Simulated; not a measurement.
# CaPt, PBE0 with spin-orbit coupling: a self-consistent calculation at fixed positions

Program: an electronic-structure code (development build), plane waves with its own PAW datasets. The cell is a known structure type with other elements put in, at an estimated volume. It was generated, and needn't be a real material.

## Input

Lengths are in Å, energies in eV and positions fractional. Keys for the starting density, mixing and convergence are left out.

```yaml
crystal:
  lattice:
    - [0.0, 2.632935, 2.632935]
    - [2.632935, 0.0, 2.632935]
    - [2.632935, 2.632935, 0.0]
  atoms:
    - { symbol: Ca, position: [0.0, 0.0, 0.0] }
    - { symbol: Pt, position: [0.5, 0.5, 0.5] }
kpoints:
  mp_grid: { grid: [4, 4, 4], shift: [0, 0, 0] }
magnetization:
  noncollinear: true
  spin_orbit: true
scf:
  occupations: { method: fermi_dirac, width: 0.0157 }
hamiltonian:
  pseudopotentials: { kind: paw_fr }
  xc: pbe0
basis:
  ecutwfc: 420
```

## Result

The hybrid ran on the mesh above. Its free energy and density were then corrected to a 6×6×6 mesh, by adding the change that a PBE run showed between the two meshes.

- Free energy: -14351.9347 eV per cell, -7175.9674 eV per atom (its zero depends on the PAW datasets)
- Valence electrons: 28
- k-points at the start of the run: 8
- Spin: spinor wavefunctions, with every site's spin moment under 0.01 μB

Electrons near each atom are the smooth valence density's integral over a sphere (radii in Å: Ca 1.40, Pt 1.40). The spheres may overlap, only waves up to 11 Å⁻¹ are summed, and the values aren't ionic charges.

| Atom | Electrons |
|---|---|
| Ca 1 | 9.01 |
| Pt 2 | 17.25 |

Long-wave Fourier components of the smooth valence density, as its integral over the cell times exp(-iG·r), in electrons:

| h k l | d, Å | Re | Im |
|---|---|---|---|
| 0 0 1 | 3.040 | -5.38 | 0.00 |
| 0 1 0 | 3.040 | -5.38 | 0.00 |
| 1 0 0 | 3.040 | -5.38 | 0.00 |
| 1 1 1 | 3.040 | -5.38 | 0.00 |
| 0 1 1 | 2.633 | 14.6 | 0.00 |
| 1 0 1 | 2.633 | 14.6 | 0.00 |
| 1 1 0 | 2.633 | 14.6 | 0.00 |
| 0 1 -1 | 1.862 | 8.78 | 0.00 |
| 1 0 -1 | 1.862 | 8.78 | 0.00 |
| 1 1 2 | 1.862 | 8.78 | 0.00 |
| 1 2 1 | 1.862 | 8.78 | 0.00 |
| 1 -1 0 | 1.862 | 8.78 | 0.00 |
| 2 1 1 | 1.862 | 8.78 | 0.00 |
| 0 1 2 | 1.588 | -1.55 | 0.00 |

This state isn't known to be the ground state.
